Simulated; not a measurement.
# Sn3Rh3Er3, PBE: a self-consistent calculation at fixed positions

Program: an electronic-structure code (development build), plane waves with its own PAW datasets. The cell is strained, with displaced atoms. It was generated, and needn't be a real material.

## Input

Lengths are in Å, energies in eV and positions fractional. Keys for the starting density, mixing and convergence are left out.

```yaml
crystal:
  lattice:
    - [7.622702, 0.082511, -0.193784]
    - [-3.739895, 6.252661, -0.080162]
    - [-0.095737, -0.101003, 3.769259]
  atoms:
    - { symbol: Sn, position: [0.284451, 0.998726, 0.463177] }
    - { symbol: Sn, position: [0.724496, 0.721866, 0.474824] }
    - { symbol: Sn, position: [0.967741, 0.269414, 0.585945] }
    - { symbol: Rh, position: [0.625101, 0.311577, 0.472235] }
    - { symbol: Rh, position: [0.328823, 0.684396, 0.527223] }
    - { symbol: Er, position: [0.613827, 0.968962, 0.961537] }
    - { symbol: Er, position: [0.415613, 0.373203, 0.954002] }
    - { symbol: Er, position: [0.978718, 0.574363, 0.024338] }
    - { symbol: Rh, position: [0.017089, 0.047587, 0.013464] }
kpoints:
  mp_grid: { grid: [3, 3, 5], shift: [0.0, 0.0, 0.5] }
magnetization:
  spin_polarized: false
scf:
  occupations: { method: fermi_dirac }
  lower_state_search: "off"
hamiltonian:
  pseudopotentials: { kind: paw }
  xc: pbe
basis:
  ecutwfc: 420
```

## Result

- Free energy: -73543.8106 eV per cell, -8171.5345 eV per atom (its zero depends on the PAW datasets)
- Energy extrapolated to zero smearing: -73542.9899 eV per cell
- Valence electrons: 159
- k-points at the start of the run: 23
- Spin: not polarised

Electrons near each atom are the smooth valence density's integral over a sphere (radii in Å: Sn 1.40, Rh 1.40, Er 1.40). The spheres may overlap, only waves up to 11 Å⁻¹ are summed, and the values aren't ionic charges.

| Atom | Electrons |
|---|---|
| Sn 1 | 12.59 |
| Sn 2 | 12.43 |
| Sn 3 | 12.58 |
| Rh 4 | 16.57 |
| Rh 5 | 16.38 |
| Er 6 | 20.25 |
| Er 7 | 20.26 |
| Er 8 | 20.13 |
| Rh 9 | 16.39 |

Long-wave Fourier components of the smooth valence density, as its integral over the cell times exp(-iG·r), in electrons:

| h k l | d, Å | Re | Im |
|---|---|---|---|
| 1 0 0 | 6.572 | -7.89 | 3.90 |
| 1 -1 0 | 6.455 | -4.13 | -0.41 |
| 0 1 0 | 6.286 | -0.78 | -6.02 |
| 2 -1 0 | 3.807 | -7.51 | -1.80 |
| 0 0 1 | 3.761 | 8.65 | 6.32 |
| 1 1 0 | 3.703 | -0.59 | 6.24 |
| 1 -2 0 | 3.640 | 15.4 | 29.3 |
| 1 0 -1 | 3.370 | 10.4 | 7.74 |
| 0 1 -1 | 3.307 | -0.88 | -4.65 |
| 2 0 0 | 3.286 | 21.2 | 2.26 |
| 1 -1 -1 | 3.271 | 23.4 | 4.33 |
| 1 -1 1 | 3.230 | -1.64 | 4.49 |
| 2 -2 0 | 3.228 | 8.65 | -8.77 |
| 1 0 1 | 3.168 | 13.1 | -0.91 |

This state isn't known to be the ground state.
